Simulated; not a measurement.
# ZnF6Au, a composed functional: a self-consistent calculation at fixed positions

Program: an electronic-structure code (development build), plane waves with its own PAW datasets. The cell is a known structure type with other elements put in, then strained and with its atoms displaced. It was generated, and needn't be a real material.

## Input

Lengths are in Å, energies in eV and positions fractional. Keys for the starting density, mixing and convergence are left out.

```yaml
crystal:
  lattice:
    - [4.902036, -0.032783, -0.102962]
    - [-2.479409, 4.231643, -0.02953]
    - [-2.551291, 1.338973, 4.602984]
  atoms:
    - { symbol: Zn, position: [0.44787, 0.538113, 0.473759] }
    - { symbol: F, position: [0.42433, 0.927826, 0.277311] }
    - { symbol: F, position: [0.002471, 0.191569, 0.289904] }
    - { symbol: F, position: [0.873302, 0.60002, 0.273935] }
    - { symbol: F, position: [0.57192, 0.01744, 0.766671] }
    - { symbol: F, position: [0.996127, 0.807209, 0.756688] }
    - { symbol: F, position: [0.181497, 0.411396, 0.750659] }
    - { symbol: Au, position: [0.018686, 0.955939, 0.033884] }
kpoints:
  mp_grid: { grid: [5, 5, 4], shift: [0.5, 0.5, 0.0] }
magnetization:
  spin_polarized: false
scf:
  occupations: { method: gaussian, width: 0.0198 }
  lower_state_search: "off"
hamiltonian:
  pseudopotentials: { kind: paw }
  xc:
    exchange: { pbe: { weight: 1.0, kappa: 0.569, mu: 0.1942 } }
    correlation: { pbe: { weight: 1.0, beta: 0.0718 } }
basis:
  ecutwfc: 420
```

## Result

- Free energy: -21217.1975 eV per cell, -2652.1497 eV per atom (its zero depends on the PAW datasets)
- Energy extrapolated to zero smearing: -21217.1967 eV per cell
- Valence electrons: 73
- k-points at the start of the run: 51
- Spin: not polarised

Electrons near each atom are the smooth valence density's integral over a sphere (radii in Å: Zn 1.40, F 0.96, Au 1.40). The spheres may overlap, only waves up to 11 Å⁻¹ are summed, and the values aren't ionic charges.

| Atom | Electrons |
|---|---|
| Zn 1 | 11.46 |
| F 2 | 6.87 |
| F 3 | 6.64 |
| F 4 | 6.90 |
| F 5 | 6.63 |
| F 6 | 6.71 |
| F 7 | 6.65 |
| Au 8 | 19.13 |

Long-wave Fourier components of the smooth valence density, as its integral over the cell times exp(-iG·r), in electrons:

| h k l | d, Å | Re | Im |
|---|---|---|---|
| 0 0 1 | 4.573 | 2.16 | -4.29 |
| 1 -1 -1 | 4.090 | 8.18 | -8.68 |
| 0 1 0 | 4.070 | 10.1 | 8.37 |
| 1 0 0 | 3.964 | 13.0 | -5.92 |
| 1 0 -1 | 3.677 | 16.5 | 4.48 |
| 1 -1 0 | 3.593 | 12.5 | 1.84 |
| 0 1 1 | 3.531 | 20.5 | 1.03 |
| 0 1 -1 | 2.710 | 17.4 | 2.02 |
| 1 -1 -2 | 2.694 | 24.7 | 2.79 |
| 1 0 1 | 2.591 | 18.3 | -0.80 |
| 1 -2 -1 | 2.452 | 0.52 | -0.18 |
| 2 -1 -1 | 2.449 | 4.21 | -0.18 |
| 1 1 0 | 2.421 | 4.25 | 2.68 |
| 1 0 -2 | 2.358 | -3.94 | 2.46 |

This state isn't known to be the ground state.
